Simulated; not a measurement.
# TmInNi4, r2SCAN: a self-consistent calculation at fixed positions

Program: an electronic-structure code (development build), plane waves with its own PAW datasets. The cell is strained, with displaced atoms. It was generated, and needn't be a real material.

## Input

Lengths are in Å, energies in eV and positions fractional. Keys for the starting density, mixing and convergence are left out.

```yaml
crystal:
  lattice:
    - [0.082909, 3.341949, 3.407194]
    - [3.559031, -0.024487, 3.514589]
    - [3.536985, 3.427299, -0.002441]
  atoms:
    - { symbol: Tm, position: [0.754208, 0.75535, 0.746588] }
    - { symbol: In, position: [0.999017, 0.002244, 0.01318] }
    - { symbol: Ni, position: [0.358933, 0.38106, 0.372387] }
    - { symbol: Ni, position: [0.889267, 0.371286, 0.36734] }
    - { symbol: Ni, position: [0.37464, 0.368354, 0.875791] }
    - { symbol: Ni, position: [0.364902, 0.888189, 0.378319] }
kpoints:
  mp_grid: { grid: [5, 5, 5], shift: [0.5, 0.5, 0.5] }
magnetization:
  spin_polarized: false
scf:
  occupations: { method: fermi_dirac }
  lower_state_search: standard
hamiltonian:
  pseudopotentials: { kind: paw }
  xc: r2scan
basis:
  ecutwfc: 500
```

## Result

- Free energy: -41916.7099 eV per cell, -6986.1183 eV per atom (its zero depends on the PAW datasets)
- Energy extrapolated to zero smearing: -41916.4942 eV per cell
- Valence electrons: 108
- k-points at the start of the run: 63
- Spin: not polarised

Electrons near each atom are the smooth valence density's integral over a sphere (radii in Å: Tm 1.40, In 1.40, Ni 1.38). The spheres may overlap, only waves up to 11 Å⁻¹ are summed, and the values aren't ionic charges.

| Atom | Electrons |
|---|---|
| Tm 1 | 21.06 |
| In 2 | 11.57 |
| Ni 3 | 17.95 |
| Ni 4 | 18.01 |
| Ni 5 | 17.94 |
| Ni 6 | 17.94 |

Long-wave Fourier components of the smooth valence density, as its integral over the cell times exp(-iG·r), in electrons:

| h k l | d, Å | Re | Im |
|---|---|---|---|
| 0 1 0 | 4.047 | -10.5 | -4.77 |
| 0 0 1 | 4.015 | -12.2 | -4.72 |
| 1 1 1 | 4.007 | -12.0 | 3.68 |
| 1 0 0 | 3.883 | -9.02 | -6.13 |
| 0 1 1 | 3.505 | -10.3 | -0.58 |
| 1 1 0 | 3.460 | -11.3 | 0.95 |
| 1 0 1 | 3.395 | -11.5 | -0.66 |
| 1 2 1 | 2.501 | 20.3 | 0.40 |
| 0 1 -1 | 2.463 | 20.0 | -1.12 |
| 1 1 2 | 2.461 | 20.0 | -3.27 |
| 1 0 -1 | 2.425 | 19.7 | 3.51 |
| 1 -1 0 | 2.417 | 19.8 | 1.02 |
| 2 1 1 | 2.385 | 19.6 | -1.46 |
| 1 2 2 | 2.127 | 21.7 | 26.3 |

This state isn't known to be the ground state.
